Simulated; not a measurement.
# Rh3Tb, PBE: a self-consistent calculation at fixed positions

Program: an electronic-structure code (development build), plane waves with its own PAW datasets. The cell is a known structure type with other elements put in, then strained and with its atoms displaced. It was generated, and needn't be a real material.

## Input

Lengths are in Å, energies in eV and positions fractional. Keys for the starting density, mixing and convergence are left out.

```yaml
crystal:
  lattice:
    - [4.231721, 0.125726, 0.025198]
    - [0.125726, 4.150691, -0.089501]
    - [0.025198, -0.089501, 4.234732]
  atoms:
    - { symbol: Rh, position: [0.973419, 0.494882, 0.426448] }
    - { symbol: Rh, position: [0.506265, 0.974577, 0.530351] }
    - { symbol: Rh, position: [0.540224, 0.563363, 0.956341] }
    - { symbol: Tb, position: [0.982951, 0.007003, 0.986179] }
kpoints:
  mp_grid: { grid: [4, 4, 4], shift: [0.5, 0.0, 0.5] }
magnetization:
  spin_polarized: false
scf:
  occupations: { method: fermi_dirac }
  lower_state_search: "off"
hamiltonian:
  pseudopotentials: { kind: paw }
  xc: pbe
basis:
  ecutwfc: 420
```

## Result

- Free energy: -29147.9911 eV per cell, -7286.9978 eV per atom (its zero depends on the PAW datasets)
- Energy extrapolated to zero smearing: -29147.5632 eV per cell
- Valence electrons: 70
- k-points at the start of the run: 32
- Spin: not polarised

Electrons near each atom are the smooth valence density's integral over a sphere (radii in Å: Rh 1.40, Tb 1.40). The spheres may overlap, only waves up to 11 Å⁻¹ are summed, and the values aren't ionic charges.

| Atom | Electrons |
|---|---|
| Rh 1 | 16.10 |
| Rh 2 | 16.13 |
| Rh 3 | 16.17 |
| Tb 4 | 17.07 |

Long-wave Fourier components of the smooth valence density, as its integral over the cell times exp(-iG·r), in electrons:

| h k l | d, Å | Re | Im |
|---|---|---|---|
| 0 0 1 | 4.231 | 2.15 | 1.43 |
| 1 0 0 | 4.226 | 1.26 | 7.64 |
| 0 1 0 | 4.142 | 1.91 | 6.17 |
| 1 1 0 | 3.051 | -1.02 | -9.29 |
| 0 1 -1 | 3.026 | 2.85 | -3.02 |
| 1 0 1 | 3.011 | 2.48 | -6.77 |
| 1 0 -1 | 2.970 | 2.71 | 10.3 |
| 0 1 1 | 2.898 | -0.24 | 7.06 |
| 1 -1 0 | 2.873 | 0.97 | 3.85 |
| 1 1 -1 | 2.501 | 32.4 | -6.97 |
| 1 1 1 | 2.450 | 33.2 | 2.97 |
| 1 -1 1 | 2.421 | 32.3 | 7.33 |
| 1 -1 -1 | 2.334 | 33.4 | -3.19 |
| 0 0 2 | 2.116 | 25.4 | 8.32 |

This state isn't known to be the ground state.
